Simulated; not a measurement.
# Bi2CO5, r2SCAN: a self-consistent calculation at fixed positions

Program: an electronic-structure code (development build), plane waves with its own PAW datasets. The cell matches entry 9004677 of the Crystallography Open Database, at 0.971 times its volume per atom.

## Input

Lengths are in Å, energies in eV and positions fractional. Keys for the starting density, mixing and convergence are left out.

```yaml
crystal:
  lattice:
    - [0.0, 3.823872, 0.0]
    - [3.826842, 0.0, 0.0]
    - [1.913421, 1.911936, -6.769996]
  atoms:
    - { symbol: Bi, position: [0.0, 0.0, 0.0] }
    - { symbol: Bi, position: [0.68433, 0.68433, 0.63134] }
    - { symbol: C, position: [0.338, 0.338, 0.324] }
    - { symbol: O, position: [0.604, 0.104, 0.792] }
    - { symbol: O, position: [0.102, 0.602, 0.796] }
    - { symbol: O, position: [0.591, 0.305, 0.39] }
    - { symbol: O, position: [0.019, 0.305, 0.39] }
    - { symbol: O, position: [0.443, 0.443, 0.114] }
kpoints:
  mp_grid: { grid: [5, 5, 3], shift: [0.0, 0.0, 0.0] }
magnetization:
  spin_polarized: false
scf:
  occupations: { method: fermi_dirac }
  lower_state_search: "off"
hamiltonian:
  pseudopotentials: { kind: paw }
  xc: r2scan
basis:
  ecutwfc: 500
```

## Result

- Free energy: -27909.5172 eV per cell, -3488.6897 eV per atom (its zero depends on the PAW datasets)
- Energy extrapolated to zero smearing: -27909.5054 eV per cell
- Valence electrons: 64
- k-points at the start of the run: 38
- Spin: not polarised

Electrons near each atom are the smooth valence density's integral over a sphere (radii in Å: Bi 1.40, C 1.06, O 0.95). The spheres may overlap, only waves up to 11 Å⁻¹ are summed, and the values aren't ionic charges.

| Atom | Electrons |
|---|---|
| Bi 1 | 12.51 |
| Bi 2 | 12.78 |
| C 3 | 6.53 |
| O 4 | 5.74 |
| O 5 | 5.74 |
| O 6 | 6.26 |
| O 7 | 6.26 |
| O 8 | 5.81 |

Long-wave Fourier components of the smooth valence density, as its integral over the cell times exp(-iG·r), in electrons:

| h k l | d, Å | Re | Im |
|---|---|---|---|
| 0 0 1 | 6.770 | 1.19 | 6.31 |
| 0 1 0 | 3.683 | -3.84 | -4.75 |
| 0 1 1 | 3.683 | -3.84 | 4.75 |
| 1 0 0 | 3.680 | 0.41 | 6.95 |
| 1 0 1 | 3.680 | 0.41 | -6.95 |
| 0 0 2 | 3.385 | 1.11 | 2.71 |
| 0 1 2 | 2.919 | 22.1 | 2.01 |
| 0 1 -1 | 2.919 | 22.1 | -2.01 |
| 1 0 2 | 2.917 | 13.1 | 7.60 |
| 1 0 -1 | 2.917 | 13.1 | -7.60 |
| 1 1 1 | 2.705 | 9.76 | 0.00 |
| 1 -1 0 | 2.705 | 9.76 | 0.00 |
| 1 1 0 | 2.512 | 3.35 | 5.92 |
| 1 1 2 | 2.512 | 3.35 | -5.92 |

This state isn't known to be the ground state.
